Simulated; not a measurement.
# Sb2K6, LDA: a self-consistent calculation at fixed positions

Program: an electronic-structure code (development build), plane waves with its own PAW datasets. The cell matches entry 1010296 of the Crystallography Open Database, at 0.982 times its volume per atom.

## Input

Lengths are in Å, energies in eV and positions fractional. Keys for the starting density, mixing and convergence are left out.

```yaml
crystal:
  lattice:
    - [2.99378, 5.185376, 0.0]
    - [-2.99378, 5.185376, 0.0]
    - [0.0, 0.0, 10.626552]
  atoms:
    - { symbol: Sb, position: [0.3333, 0.3334, 0.25] }
    - { symbol: Sb, position: [0.6666, 0.6667, 0.75] }
    - { symbol: K, position: [0.0, 0.0, 0.25] }
    - { symbol: K, position: [0.0, 0.0, 0.75] }
    - { symbol: K, position: [0.3333, 0.3334, 0.583] }
    - { symbol: K, position: [0.6666, 0.6667, 0.083] }
    - { symbol: K, position: [0.3333, 0.3334, 0.917] }
    - { symbol: K, position: [0.6667, 0.6667, 0.417] }
kpoints:
  mp_grid: { grid: [4, 4, 2], shift: [0.0, 0.0, 0.5] }
magnetization:
  spin_polarized: false
scf:
  occupations: { method: gaussian, width: 0.0306 }
  lower_state_search: "off"
hamiltonian:
  pseudopotentials: { kind: paw }
  xc: lda
basis:
  ecutwfc: 420
```

## Result

- Free energy: -21652.8207 eV per cell, -2706.6026 eV per atom (its zero depends on the PAW datasets)
- Energy extrapolated to zero smearing: -21652.8207 eV per cell
- Valence electrons: 84
- k-points at the start of the run: 16
- Spin: not polarised

Electrons near each atom are the smooth valence density's integral over a sphere (radii in Å: Sb 1.40, K 1.40). The spheres may overlap, only waves up to 11 Å⁻¹ are summed, and the values aren't ionic charges.

| Atom | Electrons |
|---|---|
| Sb 1 | 13.11 |
| Sb 2 | 13.11 |
| K 3 | 7.85 |
| K 4 | 7.85 |
| K 5 | 7.83 |
| K 6 | 7.83 |
| K 7 | 7.83 |
| K 8 | 7.83 |

Long-wave Fourier components of the smooth valence density, as its integral over the cell times exp(-iG·r), in electrons:

| h k l | d, Å | Re | Im |
|---|---|---|---|
| 0 0 2 | 5.313 | -25.5 | 0.00 |
| 0 1 0 | 5.185 | -12.7 | 0.01 |
| 1 0 0 | 5.185 | -12.7 | -0.01 |
| 1 1 0 | 5.185 | -12.7 | 0.00 |
| 0 1 1 | 4.660 | -9.17 | 0.00 |
| 0 1 -1 | 4.660 | 9.17 | 0.00 |
| 1 0 1 | 4.660 | -9.17 | -0.01 |
| 1 0 -1 | 4.660 | 9.16 | 0.00 |
| 1 1 1 | 4.660 | 9.17 | 0.00 |
| 1 1 -1 | 4.660 | -9.16 | 0.00 |
| 0 1 2 | 3.711 | -7.46 | 0.00 |
| 0 1 -2 | 3.711 | -7.46 | 0.00 |
| 1 0 2 | 3.711 | -7.46 | 0.01 |
| 1 0 -2 | 3.711 | -7.46 | 0.00 |

This state isn't known to be the ground state.
